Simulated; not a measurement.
# Cu2Si2Gd, PBE +U: a self-consistent calculation at fixed positions

Program: an electronic-structure code (development build), plane waves with its own PAW datasets. The cell is strained, with displaced atoms. It was generated, and needn't be a real material.

## Input

Lengths are in Å, energies in eV and positions fractional. Keys for the starting density, mixing and convergence are left out.

```yaml
crystal:
  lattice:
    - [-0.10441, 3.996441, -0.021746]
    - [3.975016, -0.10441, -0.036382]
    - [1.981652, 1.973719, -5.066183]
  atoms:
    - { symbol: Cu, position: [0.754002, 0.239104, 0.523295] }
    - { symbol: Cu, position: [0.254545, 0.75919, 0.504446] }
    - { symbol: Si, position: [0.38999, 0.398702, 0.248698] }
    - { symbol: Si, position: [0.628599, 0.652785, 0.721251] }
    - { symbol: Gd, position: [0.01465, 0.998196, 0.981365] }
kpoints:
  mp_grid: { grid: [5, 5, 4], shift: [0.5, 0.0, 0.5] }
magnetization:
  spin_polarized: true
scf:
  occupations: { method: fermi_dirac }
hamiltonian:
  pseudopotentials: { kind: paw }
  xc: pbe
  hubbard:
    projectors: all-electron-ortho-atomic
    sites:
      - { species: Cu, l: d, u_eff: 5.35 }
      - { species: Gd, l: f, u_eff: 5.7 }
basis:
  ecutwfc: 420
```

## Result

- Free energy: -23854.9672 eV per cell, -4770.9934 eV per atom (its zero depends on the PAW datasets)
- Energy extrapolated to zero smearing: -23854.9497 eV per cell
- Valence electrons: 64
- k-points at the start of the run: 50
- Spin: collinear
- Total spin moment of the cell: about 7.1 μB

Electrons near each atom are the smooth valence density's integral over a sphere (radii in Å: Cu 1.40, Si 1.40, Gd 1.40). The spheres may overlap, only waves up to 11 Å⁻¹ are summed, and the values aren't ionic charges. The spin moments are the program's own, from other spheres that don't overlap.

| Atom | Electrons | Spin moment, μB |
|---|---|---|
| Cu 1 | 19.05 | -0.01 |
| Cu 2 | 19.03 | -0.01 |
| Si 3 | 3.47 | -0.02 |
| Si 4 | 3.78 | -0.02 |
| Gd 5 | 15.71 | 7.05 |

Long-wave Fourier components of the smooth valence density, as its integral over the cell times exp(-iG·r), in electrons:

| h k l | d, Å | Re | Im |
|---|---|---|---|
| 0 0 1 | 5.036 | -20.3 | 4.63 |
| 1 0 1 | 3.726 | 8.22 | 0.43 |
| 0 1 1 | 3.718 | 9.67 | 1.74 |
| 1 0 0 | 3.696 | 9.48 | -0.96 |
| 0 1 0 | 3.670 | 11.7 | 0.56 |
| 1 -1 0 | 2.892 | -16.8 | 0.11 |
| 1 1 1 | 2.744 | -16.8 | 3.18 |
| 0 1 2 | 2.588 | 8.27 | 2.47 |
| 1 0 2 | 2.584 | 13.0 | 0.79 |
| 1 0 -1 | 2.555 | 11.2 | -1.87 |
| 0 1 -1 | 2.540 | 6.33 | -1.47 |
| 0 0 2 | 2.518 | 33.4 | -2.81 |
| 1 -1 -1 | 2.514 | 35.0 | -0.45 |
| 1 -1 1 | 2.502 | 34.7 | -3.06 |

This state isn't known to be the ground state.
